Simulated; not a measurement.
# Ni2S4, revPBE: a self-consistent calculation at fixed positions

Program: an electronic-structure code (development build), plane waves with its own PAW datasets. The cell is a known structure type with other elements put in, at an estimated volume. It was generated, and needn't be a real material.

## Input

Lengths are in Å, energies in eV and positions fractional. Keys for the starting density, mixing and convergence are left out.

```yaml
crystal:
  lattice:
    - [1.763686, 3.054791, 5.684607]
    - [-1.763686, 3.054791, 0.0]
    - [1.763686, 3.054791, -5.684607]
  atoms:
    - { symbol: Ni, position: [0.0, 0.0, 0.0] }
    - { symbol: Ni, position: [0.5, 0.0, 0.5] }
    - { symbol: S, position: [0.291265, 0.33334, 0.042065] }
    - { symbol: S, position: [0.791265, 0.33334, 0.542065] }
    - { symbol: S, position: [0.208735, 0.66666, 0.457935] }
    - { symbol: S, position: [0.708735, 0.66666, 0.957935] }
kpoints:
  mp_grid: { grid: [4, 6, 4], shift: [0.5, 0.5, 0.5] }
magnetization:
  spin_polarized: false
scf:
  occupations: { method: fermi_dirac }
hamiltonian:
  pseudopotentials: { kind: paw }
  xc: revpbe
basis:
  ecutwfc: 420
```

## Result

- Free energy: -15304.3244 eV per cell, -2550.7207 eV per atom (its zero depends on the PAW datasets)
- Energy extrapolated to zero smearing: -15304.2626 eV per cell
- Valence electrons: 60
- k-points at the start of the run: 48
- Spin: not polarised

Electrons near each atom are the smooth valence density's integral over a sphere (radii in Å: Ni 1.38, S 1.32). The spheres may overlap, only waves up to 11 Å⁻¹ are summed, and the values aren't ionic charges.

| Atom | Electrons |
|---|---|
| Ni 1 | 17.38 |
| Ni 2 | 17.38 |
| S 3 | 5.04 |
| S 4 | 5.04 |
| S 5 | 5.04 |
| S 6 | 5.04 |

Long-wave Fourier components of the smooth valence density, as the integral over the cell of the density times exp(-iG·r), in electrons:

| h k l | d, Å | Re | Im |
|---|---|---|---|
| 1 0 -1 | 5.685 | 32.9 | 0.00 |
| 1 0 1 | 3.055 | 22.0 | 0.00 |
| 0 1 0 | 3.055 | 22.0 | 0.00 |
| 1 1 1 | 3.055 | 22.0 | 0.00 |
| 2 0 -2 | 2.842 | 17.1 | 0.00 |
| 0 0 2 | 2.691 | 32.6 | 0.00 |
| 2 0 0 | 2.691 | 18.4 | 0.00 |
| 0 1 2 | 2.691 | 18.4 | 0.00 |
| 1 1 -1 | 2.691 | 18.4 | 0.00 |
| 2 1 0 | 2.691 | 32.6 | 0.00 |
| 1 -1 -1 | 2.691 | 32.6 | 0.00 |
| 1 0 -3 | 2.081 | 23.4 | 0.00 |
| 3 0 -1 | 2.081 | 23.4 | 0.00 |
| 2 1 -2 | 2.081 | 23.4 | 0.00 |

This state isn't known to be the ground state. Spin polarisation was switched off, and a magnetic state may lie much lower.
